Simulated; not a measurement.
# SmCo5, PBE: a self-consistent calculation at fixed positions

Program: an electronic-structure code (development build), plane waves with its own PAW datasets. The cell is strained, with displaced atoms. It was generated, and needn't be a real material.

## Input

Lengths are in Å, energies in eV and positions fractional. Keys for the starting density, mixing and convergence are left out.

```yaml
crystal:
  lattice:
    - [4.970219, -0.017208, -0.00905]
    - [-2.500012, 4.419529, 0.009634]
    - [-0.007172, 0.004676, 4.060877]
  atoms:
    - { symbol: Sm, position: [0.958499, 0.00587, 0.003025] }
    - { symbol: Co, position: [0.349203, 0.730965, 0.008709] }
    - { symbol: Co, position: [0.653286, 0.332987, 0.00081] }
    - { symbol: Co, position: [0.462782, 0.998063, 0.482564] }
    - { symbol: Co, position: [0.435053, 0.448926, 0.565799] }
    - { symbol: Co, position: [0.037917, 0.521875, 0.519765] }
kpoints:
  mp_grid: { grid: [4, 4, 5], shift: [0.5, 0.5, 0.5] }
magnetization:
  spin_polarized: false
scf:
  occupations: { method: fermi_dirac }
  lower_state_search: "off"
hamiltonian:
  pseudopotentials: { kind: paw }
  xc: pbe
basis:
  ecutwfc: 420
```

## Result

- Free energy: -33869.8048 eV per cell, -5644.9675 eV per atom (its zero depends on the PAW datasets)
- Energy extrapolated to zero smearing: -33869.2778 eV per cell
- Valence electrons: 101
- k-points at the start of the run: 40
- Spin: not polarised

Electrons near each atom are the smooth valence density's integral over a sphere (radii in Å: Sm 1.40, Co 1.39). The spheres may overlap, only waves up to 11 Å⁻¹ are summed, and the values aren't ionic charges.

| Atom | Electrons |
|---|---|
| Sm 1 | 13.79 |
| Co 2 | 16.86 |
| Co 3 | 16.71 |
| Co 4 | 16.87 |
| Co 5 | 16.80 |
| Co 6 | 16.83 |

Long-wave Fourier components of the smooth valence density, as its integral over the cell times exp(-iG·r), in electrons:

| h k l | d, Å | Re | Im |
|---|---|---|---|
| 0 1 0 | 4.411 | -11.2 | -1.03 |
| 1 -1 0 | 4.343 | -20.2 | -0.39 |
| 1 0 0 | 4.318 | -19.1 | -9.50 |
| 0 0 1 | 4.061 | -1.78 | 4.90 |
| 0 1 1 | 2.991 | 13.7 | -4.77 |
| 0 1 -1 | 2.984 | 9.59 | 10.8 |
| 1 -1 -1 | 2.973 | 7.12 | -5.06 |
| 1 0 -1 | 2.961 | 2.75 | 14.2 |
| 1 -1 1 | 2.960 | 6.21 | 5.32 |
| 1 0 1 | 2.955 | 5.90 | 11.2 |
| 1 -2 0 | 2.538 | 15.9 | 11.4 |
| 1 1 0 | 2.523 | 15.0 | 6.05 |
| 2 -1 0 | 2.485 | 17.5 | 11.2 |
| 0 2 0 | 2.205 | 19.1 | 9.68 |

This state isn't known to be the ground state.
